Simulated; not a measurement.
# LiPb, r2SCAN: a self-consistent calculation at fixed positions

Program: an electronic-structure code (development build), plane waves with its own PAW datasets. The cell is a crystal's, with a point defect. It was generated, and needn't be a real material.

## Input

Lengths are in Å, energies in eV and positions fractional. Keys for the starting density, mixing and convergence are left out.

```yaml
crystal:
  lattice:
    - [3.533757, 0.000831, 0.002931]
    - [0.000831, 3.530845, -0.001191]
    - [0.002931, -0.001191, 3.527894]
  atoms:
    - { symbol: Li, position: [0.960214, 0.008934, 0.041374] }
    - { symbol: Pb, position: [0.528329, 0.444999, 0.505303] }
kpoints:
  mp_grid: { grid: [5, 5, 5], shift: [0.5, 0.0, 0.0] }
magnetization:
  spin_polarized: false
scf:
  occupations: { method: gaussian, width: 0.0314 }
  lower_state_search: "off"
hamiltonian:
  pseudopotentials: { kind: paw }
  xc: r2scan
basis:
  ecutwfc: 500
```

## Result

- Free energy: -12126.5130 eV per cell, -6063.2565 eV per atom (its zero depends on the PAW datasets)
- Energy extrapolated to zero smearing: -12126.5127 eV per cell
- Valence electrons: 17
- k-points at the start of the run: 63
- Spin: not polarised

Electrons near each atom are the smooth valence density's integral over a sphere (radii in Å: Li 1.40, Pb 1.40). The spheres may overlap, only waves up to 11 Å⁻¹ are summed, and the values aren't ionic charges.

| Atom | Electrons |
|---|---|
| Li 1 | 2.65 |
| Pb 2 | 12.06 |

Long-wave Fourier components of the smooth valence density, as its integral over the cell times exp(-iG·r), in electrons:

| h k l | d, Å | Re | Im |
|---|---|---|---|
| 1 0 0 | 3.534 | -6.64 | 2.05 |
| 0 1 0 | 3.531 | -6.25 | -3.09 |
| 0 0 1 | 3.528 | -6.82 | -0.23 |
| 1 0 1 | 2.499 | 7.50 | -1.27 |
| 1 1 0 | 2.498 | 7.52 | 1.32 |
| 1 -1 0 | 2.497 | 6.73 | -2.48 |
| 0 1 -1 | 2.497 | 7.17 | 2.54 |
| 0 1 1 | 2.495 | 7.22 | 1.33 |
| 1 0 -1 | 2.495 | 7.33 | -0.05 |
| 1 -1 1 | 2.040 | -2.22 | 2.39 |
| 1 1 1 | 2.039 | -2.84 | -0.69 |
| 1 1 -1 | 2.038 | -2.94 | -0.21 |
| 1 -1 -1 | 2.037 | -2.59 | 2.86 |
| 2 0 0 | 1.767 | 4.38 | -0.51 |

This state isn't known to be the ground state.
